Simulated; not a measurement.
# S2NdRb, r2SCAN: a self-consistent calculation at fixed positions

Program: an electronic-structure code (development build), plane waves with its own PAW datasets. The cell is a known structure type with other elements put in, at an estimated volume. It was generated, and needn't be a real material.

## Input

Lengths are in Å, energies in eV and positions fractional. Keys for the starting density, mixing and convergence are left out.

```yaml
crystal:
  lattice:
    - [2.138173, 3.703421, 0.0]
    - [-2.138173, 3.703421, 0.0]
    - [0.0, -2.468947, 7.804672]
  atoms:
    - { symbol: S, position: [0.23382, 0.23382, 0.70146] }
    - { symbol: S, position: [0.76618, 0.76618, 0.29854] }
    - { symbol: Nd, position: [0.5, 0.5, 0.5] }
    - { symbol: Rb, position: [0.0, 0.0, 0.0] }
kpoints:
  mp_grid: { grid: [5, 5, 3], shift: [0.0, 0.0, 0.5] }
magnetization:
  spin_polarized: false
scf:
  occupations: { method: fermi_dirac, width: 0.0916 }
  lower_state_search: standard
hamiltonian:
  pseudopotentials: { kind: paw }
  xc: r2scan
basis:
  ecutwfc: 500
```

## Result

- Free energy: -12440.2413 eV per cell, -3110.0603 eV per atom (its zero depends on the PAW datasets)
- Energy extrapolated to zero smearing: -12440.0744 eV per cell
- Valence electrons: 35
- k-points at the start of the run: 24
- Spin: not polarised

Electrons near each atom are the smooth valence density's integral over a sphere (radii in Å: S 1.32, Nd 1.40, Rb 1.40). The spheres may overlap, only waves up to 11 Å⁻¹ are summed, and the values aren't ionic charges.

| Atom | Electrons |
|---|---|
| S 1 | 5.32 |
| S 2 | 5.32 |
| Nd 3 | 11.36 |
| Rb 4 | 7.47 |

Long-wave Fourier components of the smooth valence density, as its integral over the cell times exp(-iG·r), in electrons:

| h k l | d, Å | Re | Im |
|---|---|---|---|
| 0 0 1 | 7.805 | -7.65 | 0.00 |
| 0 0 2 | 3.902 | 7.63 | 0.00 |
| 1 0 0 | 3.658 | -2.06 | 0.00 |
| 1 1 -1 | 3.658 | -2.06 | 0.00 |
| 0 1 0 | 3.658 | -2.06 | 0.00 |
| 1 0 -1 | 3.531 | 6.04 | 0.00 |
| 0 1 -1 | 3.531 | 6.04 | 0.00 |
| 1 1 0 | 3.531 | 6.04 | 0.00 |
| 1 0 1 | 3.130 | 16.6 | 0.00 |
| 0 1 1 | 3.130 | 16.6 | 0.00 |
| 1 1 -2 | 3.130 | 16.6 | 0.00 |
| 1 0 -2 | 2.905 | 0.19 | 0.00 |
| 0 1 -2 | 2.905 | 0.19 | 0.00 |
| 1 1 1 | 2.905 | 0.19 | 0.00 |

This state isn't known to be the ground state.
